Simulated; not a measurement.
# Ta2Ni2Li4, PBE0: a self-consistent calculation at fixed positions

Program: an electronic-structure code (development build), plane waves with its own PAW datasets. The cell is a known structure type with other elements put in, then strained and with its atoms displaced. It was generated, and needn't be a real material.

## Input

Lengths are in Å, energies in eV and positions fractional. Keys for the starting density, mixing and convergence are left out.

```yaml
crystal:
  lattice:
    - [3.578037, -0.014469, -0.0276]
    - [1.807497, -4.576291, -0.046784]
    - [0.047334, -0.044297, -6.137532]
  atoms:
    - { symbol: Ta, position: [0.397514, 0.157142, 0.237121] }
    - { symbol: Ta, position: [0.613413, 0.926814, 0.760026] }
    - { symbol: Ni, position: [0.319665, 0.442916, 0.712831] }
    - { symbol: Ni, position: [0.785633, 0.499129, 0.264071] }
    - { symbol: Li, position: [0.06316, 0.701809, 0.420776] }
    - { symbol: Li, position: [0.837336, 0.282525, 0.964007] }
    - { symbol: Li, position: [0.852561, 0.309091, 0.556362] }
    - { symbol: Li, position: [0.188907, 0.66047, 0.086412] }
kpoints:
  mp_grid: { grid: [3, 3, 2], shift: [0, 0, 0] }
magnetization:
  spin_polarized: false
scf:
  occupations: { method: fermi_dirac, width: 0.14 }
hamiltonian:
  pseudopotentials: { kind: paw }
  xc: pbe0
basis:
  ecutwfc: 420
```

## Result

The hybrid ran on the mesh above. Its free energy and density were then corrected to a 5×4×3 mesh, by adding the change that a PBE run showed between the two meshes.

- Free energy: -32348.7789 eV per cell, -4043.5974 eV per atom (its zero depends on the PAW datasets)
- Valence electrons: 74
- k-points at the start of the run: 10
- Spin: not polarised

Electrons near each atom are the smooth valence density's integral over a sphere (radii in Å: Ta 1.40, Ni 1.38, Li 1.40). The spheres may overlap, only waves up to 11 Å⁻¹ are summed, and the values aren't ionic charges.

| Atom | Electrons |
|---|---|
| Ta 1 | 11.19 |
| Ta 2 | 10.95 |
| Ni 3 | 17.93 |
| Ni 4 | 18.31 |
| Li 5 | 4.00 |
| Li 6 | 3.81 |
| Li 7 | 4.25 |
| Li 8 | 3.59 |

Long-wave Fourier components of the smooth valence density, as its integral over the cell times exp(-iG·r), in electrons:

| h k l | d, Å | Re | Im |
|---|---|---|---|
| 0 0 1 | 6.136 | -3.75 | -1.48 |
| 0 1 0 | 4.569 | -20.4 | -9.72 |
| 0 1 1 | 3.690 | 3.14 | 5.08 |
| 0 1 -1 | 3.640 | 7.30 | -4.09 |
| 1 1 0 | 3.340 | -11.9 | 5.18 |
| 1 0 0 | 3.322 | -9.23 | 2.04 |
| 0 0 2 | 3.068 | -33.8 | -4.58 |
| 1 1 1 | 2.958 | -23.0 | 2.06 |
| 1 0 1 | 2.933 | 14.5 | -8.04 |
| 1 0 -1 | 2.911 | -15.8 | 9.84 |
| 1 1 -1 | 2.910 | 23.5 | -5.63 |
| 0 1 2 | 2.564 | 10.6 | 8.80 |
| 0 1 -2 | 2.530 | 17.2 | 1.03 |
| 1 2 0 | 2.328 | -5.86 | 2.24 |

This state isn't known to be the ground state.
